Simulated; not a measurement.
# Ga3Mn, PBE0: a self-consistent calculation at fixed positions

Program: an electronic-structure code (development build), plane waves with its own PAW datasets. The cell is a known structure type with other elements put in, then strained and with its atoms displaced. It was generated, and needn't be a real material.

## Input

Lengths are in Å, energies in eV and positions fractional. Keys for the starting density, mixing and convergence are left out.

```yaml
crystal:
  lattice:
    - [4.024467, -0.043007, -0.01919]
    - [-0.043007, 4.155747, -0.026457]
    - [-0.01919, -0.026457, 4.182194]
  atoms:
    - { symbol: Ga, position: [0.01246, 0.500796, 0.523341] }
    - { symbol: Ga, position: [0.489243, 0.001666, 0.449544] }
    - { symbol: Ga, position: [0.504104, 0.511586, 0.029185] }
    - { symbol: Mn, position: [0.020673, 0.97355, 0.959221], spin: 4.5 }
kpoints:
  mp_grid: { grid: [3, 3, 3], shift: [0, 0, 0] }
magnetization:
  spin_polarized: true
scf:
  occupations: { method: fermi_dirac, width: 0.1319 }
hamiltonian:
  pseudopotentials: { kind: paw }
  xc: pbe0
basis:
  ecutwfc: 420
```

## Result

The hybrid ran on the mesh above. Its free energy and density were then corrected to a 5×4×4 mesh, by adding the change that a PBE run showed between the two meshes.

- Free energy: -15248.8540 eV per cell, -3812.2135 eV per atom (its zero depends on the PAW datasets)
- Valence electrons: 54
- k-points at the start of the run: 14
- Spin: collinear
- Total spin moment of the cell: about 4.3 μB

Electrons near each atom are the smooth valence density's integral over a sphere (radii in Å: Ga 1.40, Mn 1.40). The spheres may overlap, only waves up to 11 Å⁻¹ are summed, and the values aren't ionic charges. The spin moments are the program's own, from other spheres that don't overlap.

| Atom | Electrons | Spin moment, μB |
|---|---|---|
| Ga 1 | 11.90 | 0.00 |
| Ga 2 | 11.94 | -0.01 |
| Ga 3 | 11.94 | -0.01 |
| Mn 4 | 13.94 | 4.31 |

Long-wave Fourier components of the smooth valence density, as its integral over the cell times exp(-iG·r), in electrons:

| h k l | d, Å | Re | Im |
|---|---|---|---|
| 0 0 1 | 4.182 | 1.62 | -0.58 |
| 0 1 0 | 4.155 | 1.41 | 2.73 |
| 1 0 0 | 4.024 | 1.41 | -2.80 |
| 0 1 -1 | 2.966 | 1.63 | 2.27 |
| 0 1 1 | 2.929 | 0.90 | 2.39 |
| 1 -1 0 | 2.921 | 0.79 | -2.61 |
| 1 0 -1 | 2.913 | 0.30 | -8.05 |
| 1 0 1 | 2.886 | 0.87 | 8.41 |
| 1 1 0 | 2.860 | 1.15 | -0.28 |
| 1 -1 1 | 2.397 | 31.6 | -0.12 |
| 1 -1 -1 | 2.393 | 30.7 | -4.11 |
| 1 1 -1 | 2.378 | 31.8 | -2.77 |
| 1 1 1 | 2.344 | 30.5 | 1.40 |
| 0 0 2 | 2.091 | 26.2 | 3.46 |

This state isn't known to be the ground state.
